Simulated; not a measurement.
# Pb2Se2, PBE: a self-consistent calculation at fixed positions

Program: an electronic-structure code (development build), plane waves with its own PAW datasets. The cell is strained, with displaced atoms. It was generated, and needn't be a real material.

## Input

Lengths are in Å, energies in eV and positions fractional. Keys for the starting density, mixing and convergence are left out.

```yaml
crystal:
  lattice:
    - [-2.800747, 0.044286, 2.840754]
    - [3.035336, 0.04464, 3.075344]
    - [0.000354, 5.971686, 0.088926]
  atoms:
    - { symbol: Pb, position: [0.111387, 0.996948, 0.952606] }
    - { symbol: Pb, position: [0.439889, 0.515013, 0.516181] }
    - { symbol: Se, position: [0.022551, 0.945007, 0.484958] }
    - { symbol: Se, position: [0.440587, 0.517011, 0.997289] }
kpoints:
  mp_grid: { grid: [5, 4, 3], shift: [0.0, 0.0, 0.5] }
magnetization:
  spin_polarized: false
scf:
  occupations: { method: fermi_dirac }
  lower_state_search: "off"
hamiltonian:
  pseudopotentials: { kind: paw }
  xc: pbe
basis:
  ecutwfc: 420
```

## Result

- Free energy: -34751.1632 eV per cell, -8687.7908 eV per atom (its zero depends on the PAW datasets)
- Energy extrapolated to zero smearing: -34751.1597 eV per cell
- Valence electrons: 60
- k-points at the start of the run: 31
- Spin: not polarised

Electrons near each atom are the smooth valence density's integral over a sphere (radii in Å: Pb 1.40, Se 1.40). The spheres may overlap, only waves up to 11 Å⁻¹ are summed, and the values aren't ionic charges.

| Atom | Electrons |
|---|---|
| Pb 1 | 12.14 |
| Pb 2 | 12.08 |
| Se 3 | 15.16 |
| Se 4 | 15.22 |

Long-wave Fourier components of the smooth valence density, as its integral over the cell times exp(-iG·r), in electrons:

| h k l | d, Å | Re | Im |
|---|---|---|---|
| 0 0 1 | 5.970 | -0.37 | 3.45 |
| 0 1 0 | 4.320 | -0.67 | 6.94 |
| 1 0 0 | 3.988 | -0.77 | -15.9 |
| 0 1 1 | 3.535 | -6.09 | -3.01 |
| 0 1 -1 | 3.466 | -6.59 | -3.75 |
| 1 0 1 | 3.349 | -6.79 | -4.84 |
| 1 0 -1 | 3.284 | -10.3 | -4.39 |
| 0 0 2 | 2.985 | 35.1 | 5.09 |
| 1 1 0 | 2.950 | 33.8 | 2.50 |
| 1 -1 0 | 2.911 | 30.9 | -1.56 |
| 1 1 1 | 2.677 | -0.34 | -3.73 |
| 1 -1 1 | 2.618 | -0.56 | 3.77 |
| 1 -1 -1 | 2.615 | -1.39 | 1.04 |
| 1 1 -1 | 2.614 | -2.58 | -6.38 |

This state isn't known to be the ground state.
